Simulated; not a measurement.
# Sr2Se2Cl2, r2SCAN: a self-consistent calculation at fixed positions

Program: an electronic-structure code (development build), plane waves with its own PAW datasets. The cell is a known structure type with other elements put in, then strained and with its atoms displaced. It was generated, and needn't be a real material.

## Input

Lengths are in Å, energies in eV and positions fractional. Keys for the starting density, mixing and convergence are left out.

```yaml
crystal:
  lattice:
    - [4.438363, 0.04628, -0.076644]
    - [0.04628, 4.58217, -0.018321]
    - [-0.129251, -0.030896, 7.394121]
  atoms:
    - { symbol: Sr, position: [0.249722, 0.251131, 0.19669] }
    - { symbol: Sr, position: [0.73802, 0.733341, 0.792023] }
    - { symbol: Se, position: [0.749897, 0.2281, 0.013302] }
    - { symbol: Se, position: [0.277843, 0.683259, 0.983187] }
    - { symbol: Cl, position: [0.250561, 0.251859, 0.635169] }
    - { symbol: Cl, position: [0.719766, 0.740685, 0.37787] }
kpoints:
  mp_grid: { grid: [4, 4, 3], shift: [0.5, 0.5, 0.0] }
magnetization:
  spin_polarized: false
scf:
  occupations: { method: fermi_dirac }
  lower_state_search: "off"
hamiltonian:
  pseudopotentials: { kind: paw }
  xc: r2scan
basis:
  ecutwfc: 500
```

## Result

- Free energy: -20241.2062 eV per cell, -3373.5344 eV per atom (its zero depends on the PAW datasets)
- Energy extrapolated to zero smearing: -20241.1462 eV per cell
- Valence electrons: 66
- k-points at the start of the run: 24
- Spin: not polarised

Electrons near each atom are the smooth valence density's integral over a sphere (radii in Å: Sr 1.40, Se 1.40, Cl 1.28). The spheres may overlap, only waves up to 11 Å⁻¹ are summed, and the values aren't ionic charges.

| Atom | Electrons |
|---|---|
| Sr 1 | 8.30 |
| Sr 2 | 8.22 |
| Se 3 | 15.19 |
| Se 4 | 15.21 |
| Cl 5 | 6.20 |
| Cl 6 | 6.20 |

Long-wave Fourier components of the smooth valence density, as its integral over the cell times exp(-iG·r), in electrons:

| h k l | d, Å | Re | Im |
|---|---|---|---|
| 0 0 1 | 7.391 | 25.8 | 0.85 |
| 0 1 0 | 4.581 | -4.74 | -1.09 |
| 1 0 0 | 4.436 | -3.81 | 0.10 |
| 0 1 -1 | 3.907 | 3.49 | -0.62 |
| 0 1 1 | 3.881 | -10.1 | -2.76 |
| 1 0 -1 | 3.863 | 0.57 | -0.36 |
| 1 0 1 | 3.747 | -3.74 | -0.46 |
| 0 0 2 | 3.695 | 14.2 | -0.11 |
| 1 1 0 | 3.220 | 4.74 | 2.56 |
| 1 -1 0 | 3.155 | -3.25 | 8.33 |
| 1 1 -1 | 2.985 | 23.2 | 4.58 |
| 1 -1 -1 | 2.922 | -21.5 | 6.88 |
| 1 1 1 | 2.919 | 22.9 | 4.34 |
| 1 0 -2 | 2.889 | 6.12 | 1.65 |

This state isn't known to be the ground state.
